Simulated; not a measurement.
# IrCe2In8, PBE: a self-consistent calculation at fixed positions

Program: an electronic-structure code (development build), plane waves with its own PAW datasets. The cell is a slab in vacuum. It was generated, and needn't be a real material.

## Input

Lengths are in Å, energies in eV and positions fractional. Keys for the starting density, mixing and convergence are left out.

```yaml
crystal:
  lattice:
    - [12.257931, 0.0, 0.0]
    - [-0.028367, -4.515377, 0.0]
    - [0.0, 0.0, 19.70967652]
  atoms:
    - { symbol: Ir, position: [0.491259, 0.994785, 0.43126025] }
    - { symbol: Ce, position: [0.803416, 0.980847, 0.43148043] }
    - { symbol: Ce, position: [0.187462, 0.022009, 0.44737933] }
    - { symbol: In, position: [0.011565, 0.002468, 0.56554152] }
    - { symbol: In, position: [0.988838, 0.47202, 0.44667963] }
    - { symbol: In, position: [0.629952, 0.487103, 0.44226303] }
    - { symbol: In, position: [0.624107, 0.061812, 0.56873975] }
    - { symbol: In, position: [0.37209, 0.453914, 0.44146413] }
    - { symbol: In, position: [0.368537, 0.975981, 0.55763341] }
    - { symbol: In, position: [0.818605, 0.463819, 0.55090886] }
    - { symbol: In, position: [0.212939, 0.462335, 0.55549952] }
kpoints:
  mp_grid: { grid: [2, 4, 1], shift: [0.5, 0.0, 0.0] }
magnetization:
  spin_polarized: true
scf:
  occupations: { method: fermi_dirac, width: 0.0473 }
hamiltonian:
  pseudopotentials: { kind: paw }
  xc: pbe
efield:
  axis: 3
  dipole_correction: true
basis:
  ecutwfc: 420
```

## Result

- Free energy: -69865.5635 eV per cell, -6351.4149 eV per atom (its zero depends on the PAW datasets)
- Energy extrapolated to zero smearing: -69865.4927 eV per cell
- Valence electrons: 145
- k-points at the start of the run: 4
- Spin: collinear
- Total spin moment of the cell: about 2.2 μB

Electrons near each atom are the smooth valence density's integral over a sphere (radii in Å: Ir 1.40, Ce 1.40, In 1.40). The spheres may overlap, only waves up to 11 Å⁻¹ are summed, and the values aren't ionic charges. The spin moments are the program's own, from other spheres that don't overlap.

| Atom | Electrons | Spin moment, μB |
|---|---|---|
| Ir 1 | 15.80 | 0.01 |
| Ce 2 | 9.35 | 0.95 |
| Ce 3 | 9.41 | 0.80 |
| In 4 | 11.36 | -0.01 |
| In 5 | 11.53 | 0.01 |
| In 6 | 11.54 | 0.01 |
| In 7 | 11.33 | 0.00 |
| In 8 | 11.64 | 0.01 |
| In 9 | 11.44 | 0.01 |
| In 10 | 11.45 | 0.02 |
| In 11 | 11.51 | 0.01 |

Long-wave Fourier components of the smooth valence density, as its integral over the cell times exp(-iG·r), in electrons:

| h k l | d, Å | Re | Im |
|---|---|---|---|
| 0 0 1 | 19.710 | -132 | -5.60 |
| 1 0 0 | 12.258 | -10.1 | -1.81 |
| 1 0 1 | 10.409 | 10.1 | 9.04 |
| 1 0 -1 | 10.409 | 7.31 | -4.81 |
| 0 0 2 | 9.855 | 98.5 | 9.52 |
| 1 0 2 | 7.680 | -7.44 | -15.0 |
| 1 0 -2 | 7.680 | -2.65 | 9.40 |
| 0 0 3 | 6.570 | -53.1 | -10.9 |
| 2 0 0 | 6.129 | 4.33 | 4.24 |
| 2 0 1 | 5.852 | -1.55 | -10.1 |
| 2 0 -1 | 5.852 | -5.39 | 1.96 |
| 1 0 3 | 5.791 | 2.90 | 18.2 |
| 1 0 -3 | 5.791 | -2.52 | -11.3 |
| 2 0 2 | 5.205 | -1.75 | 14.6 |

This state isn't known to be the ground state. An open f shell has many self-consistent states, and a run often ends in a higher one.
